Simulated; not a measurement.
# Gd2Ru4Si2C2, PBE: a self-consistent calculation at fixed positions

Program: an electronic-structure code (development build), plane waves with its own PAW datasets. The cell is strained, with displaced atoms. It was generated, and needn't be a real material.

## Input

Lengths are in Å, energies in eV and positions fractional. Keys for the starting density, mixing and convergence are left out.

```yaml
crystal:
  lattice:
    - [3.863183, -0.002906, 0.001704]
    - [1.935791, -5.555658, -0.003144]
    - [-0.003185, -0.005168, -7.228126]
  atoms:
    - { symbol: Gd, position: [0.054266, 0.890573, 0.74438] }
    - { symbol: Gd, position: [0.970698, 0.081796, 0.250827] }
    - { symbol: Ru, position: [0.652852, 0.671719, 0.444535] }
    - { symbol: Ru, position: [0.335746, 0.32653, 0.940437] }
    - { symbol: Ru, position: [0.329627, 0.334572, 0.551028] }
    - { symbol: Ru, position: [0.661423, 0.672255, 0.066143] }
    - { symbol: Si, position: [0.773268, 0.462181, 0.744425] }
    - { symbol: Si, position: [0.235144, 0.531457, 0.250764] }
    - { symbol: C, position: [0.507749, 0.998074, 0.000262] }
    - { symbol: C, position: [0.5038, 0.999651, 0.505099] }
kpoints:
  mp_grid: { grid: [5, 3, 3], shift: [0.0, 0.5, 0.0] }
magnetization:
  spin_polarized: false
scf:
  occupations: { method: fermi_dirac }
  lower_state_search: "off"
hamiltonian:
  pseudopotentials: { kind: paw }
  xc: pbe
basis:
  ecutwfc: 420
```

## Result

- Free energy: -43944.2028 eV per cell, -4394.4203 eV per atom (its zero depends on the PAW datasets)
- Energy extrapolated to zero smearing: -43943.3156 eV per cell
- Valence electrons: 116
- k-points at the start of the run: 23
- Spin: not polarised

Electrons near each atom are the smooth valence density's integral over a sphere (radii in Å: Gd 1.40, Ru 1.40, Si 1.40, C 1.06). The spheres may overlap, only waves up to 11 Å⁻¹ are summed, and the values aren't ionic charges.

| Atom | Electrons |
|---|---|
| Gd 1 | 15.86 |
| Gd 2 | 15.85 |
| Ru 3 | 15.58 |
| Ru 4 | 15.49 |
| Ru 5 | 15.55 |
| Ru 6 | 15.53 |
| Si 7 | 3.80 |
| Si 8 | 3.87 |
| C 9 | 3.99 |
| C 10 | 3.98 |

Long-wave Fourier components of the smooth valence density, as the integral over the cell of the density times exp(-iG·r), in electrons:

| h k l | d, Å | Re | Im |
|---|---|---|---|
| 0 0 1 | 7.228 | -1.41 | -0.84 |
| 0 1 0 | 5.554 | -0.12 | 2.30 |
| 0 1 1 | 4.407 | 1.83 | -1.52 |
| 0 1 -1 | 4.401 | -0.90 | 0.38 |
| 1 1 0 | 3.651 | -4.65 | -0.17 |
| 1 0 0 | 3.647 | -5.26 | -2.43 |
| 0 0 2 | 3.614 | 11.2 | -1.20 |
| 1 1 -1 | 3.259 | 16.7 | 0.36 |
| 1 1 1 | 3.258 | -18.3 | 0.11 |
| 1 0 -1 | 3.258 | -15.7 | 0.31 |
| 1 0 1 | 3.254 | 15.5 | 0.83 |
| 0 1 2 | 3.031 | -22.2 | -2.38 |
| 0 1 -2 | 3.027 | -26.6 | -1.86 |
| 0 2 0 | 2.777 | -6.92 | 1.64 |

This state isn't known to be the ground state. Spin polarisation was switched off, and a magnetic state may lie much lower.
